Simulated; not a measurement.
# PbNCa3, r2SCAN: a self-consistent calculation at fixed positions

Program: an electronic-structure code (development build), plane waves with its own PAW datasets. The cell matches entry 1527233 of the Crystallography Open Database, at 1.008 times its volume per atom.

## Input

Lengths are in Å, energies in eV and positions fractional. Keys for the starting density, mixing and convergence are left out.

```yaml
crystal:
  lattice:
    - [4.967626, 0.0, 0.0]
    - [0.0, 4.967626, 0.0]
    - [0.0, 0.0, 4.967626]
  atoms:
    - { symbol: Pb, position: [0.5, 0.5, 0.5] }
    - { symbol: "N", position: [0.0, 0.0, 0.0] }
    - { symbol: Ca, position: [0.0, 0.5, 0.5] }
    - { symbol: Ca, position: [0.5, 0.0, 0.5] }
    - { symbol: Ca, position: [0.5, 0.5, 0.0] }
kpoints:
  mp_grid: { grid: [4, 4, 4], shift: [0.0, 0.0, 0.0] }
magnetization:
  spin_polarized: false
scf:
  occupations: { method: fermi_dirac }
  lower_state_search: "off"
hamiltonian:
  pseudopotentials: { kind: paw }
  xc: r2scan
basis:
  ecutwfc: 500
```

## Result

- Free energy: -17761.8233 eV per cell, -3552.3647 eV per atom (its zero depends on the PAW datasets)
- Energy extrapolated to zero smearing: -17761.7825 eV per cell
- Valence electrons: 49
- k-points at the start of the run: 10
- Spin: not polarised

Electrons near each atom are the smooth valence density's integral over a sphere (radii in Å: Pb 1.40, N 1.02, Ca 1.40). The spheres may overlap, only waves up to 11 Å⁻¹ are summed, and the values aren't ionic charges.

| Atom | Electrons |
|---|---|
| Pb 1 | 13.07 |
| N 2 | 4.27 |
| Ca 3 | 8.82 |
| Ca 4 | 8.82 |
| Ca 5 | 8.82 |

Long-wave Fourier components of the smooth valence density, as its integral over the cell times exp(-iG·r), in electrons:

| h k l | d, Å | Re | Im |
|---|---|---|---|
| 0 0 1 | 4.968 | -14.2 | 0.00 |
| 0 1 0 | 4.968 | -14.2 | 0.00 |
| 1 0 0 | 4.968 | -14.2 | 0.00 |
| 0 1 1 | 3.513 | 6.54 | 0.00 |
| 0 1 -1 | 3.513 | 6.54 | 0.00 |
| 1 0 1 | 3.513 | 6.54 | 0.00 |
| 1 0 -1 | 3.513 | 6.54 | 0.00 |
| 1 1 0 | 3.513 | 6.54 | 0.00 |
| 1 -1 0 | 3.513 | 6.54 | 0.00 |
| 1 1 1 | 2.868 | 12.3 | 0.00 |
| 1 1 -1 | 2.868 | 12.3 | 0.00 |
| 1 -1 1 | 2.868 | 12.3 | 0.00 |
| 1 -1 -1 | 2.868 | 12.3 | 0.00 |
| 0 0 2 | 2.484 | 22.6 | 0.00 |

This state isn't known to be the ground state.
